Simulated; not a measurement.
# PbOYb3TlSc3B, r2SCAN: a self-consistent calculation at fixed positions

Program: an electronic-structure code (development build), plane waves with its own PAW datasets. The cell is a stack of two films. It was generated, and needn't be a real material.

## Input

Lengths are in Å, energies in eV and positions fractional. Keys for the starting density, mixing and convergence are left out.

```yaml
crystal:
  lattice:
    - [4.794139, 0.028219, -0.031633]
    - [-0.028219, -4.756687, 0.008107]
    - [-0.068479, -0.01755, 10.292271]
  atoms:
    - { symbol: Pb, position: [0.671976, 0.460272, 0.401971] }
    - { symbol: O, position: [0.263294, 0.029249, 0.134326] }
    - { symbol: Yb, position: [0.247567, 0.937685, 0.386659] }
    - { symbol: Yb, position: [0.250477, 0.474213, 0.126047] }
    - { symbol: Yb, position: [0.760544, 0.957146, 0.105332] }
    - { symbol: Tl, position: [0.24084, 0.094654, 0.802359] }
    - { symbol: Sc, position: [0.759133, 0.693981, 0.842966] }
    - { symbol: Sc, position: [0.734378, 0.165671, 0.645752] }
    - { symbol: Sc, position: [0.269459, 0.597685, 0.643395] }
    - { symbol: B, position: [0.764477, 0.628781, 0.654809] }
kpoints:
  mp_grid: { grid: [4, 4, 2], shift: [0.0, 0.0, 0.0] }
magnetization:
  spin_polarized: false
scf:
  occupations: { method: fermi_dirac }
  lower_state_search: standard
hamiltonian:
  pseudopotentials: { kind: paw }
  xc: r2scan
basis:
  ecutwfc: 500
```

## Result

- Free energy: -71947.3169 eV per cell, -7194.7317 eV per atom (its zero depends on the PAW datasets)
- Energy extrapolated to zero smearing: -71947.1522 eV per cell
- Valence electrons: 141
- k-points at the start of the run: 20
- Spin: not polarised

Electrons near each atom are the smooth valence density's integral over a sphere (radii in Å: Pb 1.40, O 0.95, Yb 1.40, Tl 1.40, Sc 1.40, B 1.15). The spheres may overlap, only waves up to 11 Å⁻¹ are summed, and the values aren't ionic charges.

| Atom | Electrons |
|---|---|
| Pb 1 | 12.19 |
| O 2 | 5.68 |
| Yb 3 | 22.02 |
| Yb 4 | 22.12 |
| Yb 5 | 22.05 |
| Tl 6 | 11.50 |
| Sc 7 | 9.76 |
| Sc 8 | 9.68 |
| Sc 9 | 9.63 |
| B 10 | 2.99 |

Long-wave Fourier components of the smooth valence density, as its integral over the cell times exp(-iG·r), in electrons:

| h k l | d, Å | Re | Im |
|---|---|---|---|
| 0 0 1 | 10.292 | 5.37 | -18.6 |
| 0 0 2 | 5.146 | -6.08 | -20.1 |
| 1 0 0 | 4.794 | -4.58 | -15.1 |
| 0 1 0 | 4.756 | 14.0 | 7.75 |
| 1 0 -1 | 4.367 | 19.0 | 4.01 |
| 1 0 1 | 4.324 | -7.30 | 7.65 |
| 0 1 1 | 4.323 | 5.44 | -5.28 |
| 0 1 -1 | 4.312 | -0.28 | 6.54 |
| 1 0 -2 | 3.531 | -6.27 | 10.1 |
| 0 1 2 | 3.499 | -7.86 | 12.3 |
| 0 1 -2 | 3.487 | 8.01 | -7.13 |
| 1 0 2 | 3.485 | 3.87 | 5.48 |
| 0 0 3 | 3.430 | -10.8 | -51.8 |
| 1 -1 0 | 3.396 | 7.49 | 3.07 |

This state isn't known to be the ground state.
